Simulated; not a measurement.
# Na2N4P2, B3LYP: a self-consistent calculation at fixed positions

Program: an electronic-structure code (development build), plane waves with its own PAW datasets. The cell matches entry 1537232 of the Crystallography Open Database, at 1.002 times its volume per atom.

## Input

Lengths are in Å, energies in eV and positions fractional. Keys for the starting density, mixing and convergence are left out.

```yaml
crystal:
  lattice:
    - [-2.488141, 2.488141, 3.490934]
    - [2.488141, -2.488141, 3.490934]
    - [2.488141, 2.488141, -3.490934]
  atoms:
    - { symbol: Na, position: [0.5, 0.5, 0.0] }
    - { symbol: Na, position: [0.25, 0.75, 0.5] }
    - { symbol: "N", position: [0.375, 0.2489, 0.3739] }
    - { symbol: "N", position: [0.7511, 0.125, 0.1261] }
    - { symbol: "N", position: [0.875, 0.0011, 0.6261] }
    - { symbol: "N", position: [0.9989, 0.625, 0.8739] }
    - { symbol: P, position: [0.0, 0.0, 0.0] }
    - { symbol: P, position: [0.75, 0.25, 0.5] }
kpoints:
  mp_grid: { grid: [3, 3, 3], shift: [0, 0, 0] }
magnetization:
  spin_polarized: false
scf:
  occupations: { method: fermi_dirac }
hamiltonian:
  pseudopotentials: { kind: paw }
  xc: b3lyp
basis:
  ecutwfc: 420
```

## Result

The hybrid ran on the mesh above. Its free energy and density were then corrected to a 5×5×5 mesh, by adding the change that a BLYP run showed between the two meshes.

- Free energy: -6047.3585 eV per cell, -755.9198 eV per atom (its zero depends on the PAW datasets)
- Valence electrons: 48
- k-points at the start of the run: 6
- Spin: not polarised

Electrons near each atom are the smooth valence density's integral over a sphere (radii in Å: Na 1.40, N 1.02, P 1.39). The spheres may overlap, only waves up to 11 Å⁻¹ are summed, and the values aren't ionic charges.

| Atom | Electrons |
|---|---|
| Na 1 | 8.47 |
| Na 2 | 8.47 |
| N 3 | 5.39 |
| N 4 | 5.39 |
| N 5 | 5.39 |
| N 6 | 5.39 |
| P 7 | 7.67 |
| P 8 | 7.67 |

Long-wave Fourier components of the smooth valence density, as its integral over the cell times exp(-iG·r), in electrons:

| h k l | d, Å | Re | Im |
|---|---|---|---|
| 0 1 0 | 4.052 | -0.63 | 0.63 |
| 0 1 -1 | 4.052 | -0.63 | -0.63 |
| 1 0 0 | 4.052 | -0.63 | -0.63 |
| 1 0 -1 | 4.052 | -0.63 | 0.63 |
| 1 -1 1 | 2.488 | 8.13 | 0.00 |
| 1 -1 -1 | 2.488 | 8.13 | 0.00 |
| 0 2 -1 | 2.478 | 14.0 | -8.46 |
| 1 1 0 | 2.478 | 14.0 | 8.46 |
| 1 1 -2 | 2.478 | 14.0 | 8.46 |
| 2 0 -1 | 2.478 | 14.0 | -8.46 |
| 2 -1 -1 | 2.120 | -4.08 | -10.9 |
| 0 1 1 | 2.120 | -10.9 | -4.08 |
| 0 1 -2 | 2.120 | -4.08 | 10.9 |
| 1 0 1 | 2.120 | -4.08 | 10.9 |

This state isn't known to be the ground state.
